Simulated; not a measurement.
# Ag2Sb2, r2SCAN0: a self-consistent calculation at fixed positions

Program: an electronic-structure code (development build), plane waves with its own PAW datasets. The cell is a known structure type with other elements put in, then strained and with its atoms displaced. It was generated, and needn't be a real material.

## Input

Lengths are in Å, energies in eV and positions fractional. Keys for the starting density, mixing and convergence are left out.

```yaml
crystal:
  lattice:
    - [5.004195, -0.001449, 0.048601]
    - [-0.000959, 3.29821, -0.00655]
    - [0.04962, -0.010103, 5.064124]
  atoms:
    - { symbol: Ag, position: [0.267073, 0.98611, 0.31239] }
    - { symbol: Ag, position: [0.748212, 0.995735, 0.682833] }
    - { symbol: Sb, position: [0.230205, 0.501757, 0.834199] }
    - { symbol: Sb, position: [0.739247, 0.516041, 0.206285] }
kpoints:
  mp_grid: { grid: [3, 4, 2], shift: [0, 0, 0] }
magnetization:
  spin_polarized: false
scf:
  occupations: { method: gaussian, width: 0.0181 }
hamiltonian:
  pseudopotentials: { kind: paw }
  xc: r2scan0
basis:
  ecutwfc: 500
```

## Result

The hybrid ran on the mesh above. Its free energy and density were then corrected to a 4×6×4 mesh, by adding the change that an r2SCAN run showed between the two meshes.

- Free energy: -28203.5751 eV per cell, -7050.8938 eV per atom (its zero depends on the PAW datasets)
- Valence electrons: 68
- k-points at the start of the run: 14
- Spin: not polarised

Electrons near each atom are the smooth valence density's integral over a sphere (radii in Å: Ag 1.40, Sb 1.40). The spheres may overlap, only waves up to 11 Å⁻¹ are summed, and the values aren't ionic charges.

| Atom | Electrons |
|---|---|
| Ag 1 | 18.09 |
| Ag 2 | 18.07 |
| Sb 3 | 13.08 |
| Sb 4 | 13.10 |

Long-wave Fourier components of the smooth valence density, as its integral over the cell times exp(-iG·r), in electrons:

| h k l | d, Å | Re | Im |
|---|---|---|---|
| 0 0 1 | 5.063 | -3.49 | -1.39 |
| 1 0 0 | 5.003 | -1.24 | 0.17 |
| 1 0 1 | 3.594 | -6.42 | 0.24 |
| 1 0 -1 | 3.525 | 8.56 | -5.70 |
| 0 1 0 | 3.298 | 7.87 | 2.61 |
| 0 1 -1 | 2.769 | -17.2 | -0.93 |
| 0 1 1 | 2.759 | -14.4 | 0.40 |
| 1 -1 0 | 2.754 | -1.86 | 0.26 |
| 1 1 0 | 2.753 | -1.89 | -0.06 |
| 0 0 2 | 2.532 | -25.3 | 2.16 |
| 2 0 0 | 2.502 | -36.2 | -0.75 |
| 1 -1 1 | 2.434 | -31.8 | 1.36 |
| 1 1 1 | 2.426 | -32.8 | 0.72 |
| 1 1 -1 | 2.411 | 32.1 | 1.99 |

This state isn't known to be the ground state.
